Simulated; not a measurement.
# Sb2SeTeI2, r2SCAN: a self-consistent calculation at fixed positions

Program: an electronic-structure code (development build), plane waves with its own PAW datasets. The cell is a crystal's, with a point defect. It was generated, and needn't be a real material.

## Input

Lengths are in Å, energies in eV and positions fractional. Keys for the starting density, mixing and convergence are left out.

```yaml
crystal:
  lattice:
    - [7.467552, 0.12669, 0.013938]
    - [0.510652, 5.958576, 3.917184]
    - [-1.171976, -1.025195, 3.902176]
  atoms:
    - { symbol: Sb, position: [0.757524, 0.508413, 0.629144] }
    - { symbol: Sb, position: [0.247753, 0.481681, 0.379876] }
    - { symbol: Se, position: [0.097046, 0.248618, 0.921652] }
    - { symbol: Te, position: [0.902632, 0.747627, 0.062456] }
    - { symbol: I, position: [0.629692, 0.202184, 0.215324] }
    - { symbol: I, position: [0.358152, 0.796616, 0.786834] }
kpoints:
  mp_grid: { grid: [3, 3, 5], shift: [0.0, 0.5, 0.5] }
magnetization:
  spin_polarized: false
scf:
  occupations: { method: fermi_dirac }
  lower_state_search: "off"
hamiltonian:
  pseudopotentials: { kind: paw }
  xc: r2scan
basis:
  ecutwfc: 500
```

## Result

- Free energy: -40528.8154 eV per cell, -6754.8026 eV per atom (its zero depends on the PAW datasets)
- Energy extrapolated to zero smearing: -40528.8153 eV per cell
- Valence electrons: 96
- k-points at the start of the run: 23
- Spin: not polarised

Electrons near each atom are the smooth valence density's integral over a sphere (radii in Å: Sb 1.40, Se 1.40, Te 1.40, I 1.40). The spheres may overlap, only waves up to 11 Å⁻¹ are summed, and the values aren't ionic charges.

| Atom | Electrons |
|---|---|
| Sb 1 | 12.86 |
| Sb 2 | 12.81 |
| Se 3 | 14.85 |
| Te 4 | 14.08 |
| I 5 | 15.06 |
| I 6 | 15.05 |

Long-wave Fourier components of the smooth valence density, as its integral over the cell times exp(-iG·r), in electrons:

| h k l | d, Å | Re | Im |
|---|---|---|---|
| 1 0 0 | 7.048 | 4.51 | -1.03 |
| 0 1 0 | 6.737 | -17.3 | -1.36 |
| 1 1 0 | 5.383 | -3.41 | -0.25 |
| 1 -1 0 | 4.481 | -8.25 | -0.25 |
| 1 0 -1 | 3.921 | 4.55 | -2.40 |
| 0 1 1 | 3.906 | 2.57 | -0.33 |
| 0 0 1 | 3.814 | 11.9 | 1.93 |
| 1 -1 -1 | 3.794 | 9.72 | -0.15 |
| 2 0 0 | 3.524 | -15.0 | -0.81 |
| 2 1 0 | 3.385 | -23.6 | -2.56 |
| 0 2 0 | 3.369 | -21.4 | 0.48 |
| 1 2 0 | 3.280 | 7.26 | 1.50 |
| 2 0 -1 | 3.138 | 31.2 | 0.23 |
| 1 1 1 | 3.133 | 30.5 | -1.11 |

This state isn't known to be the ground state.
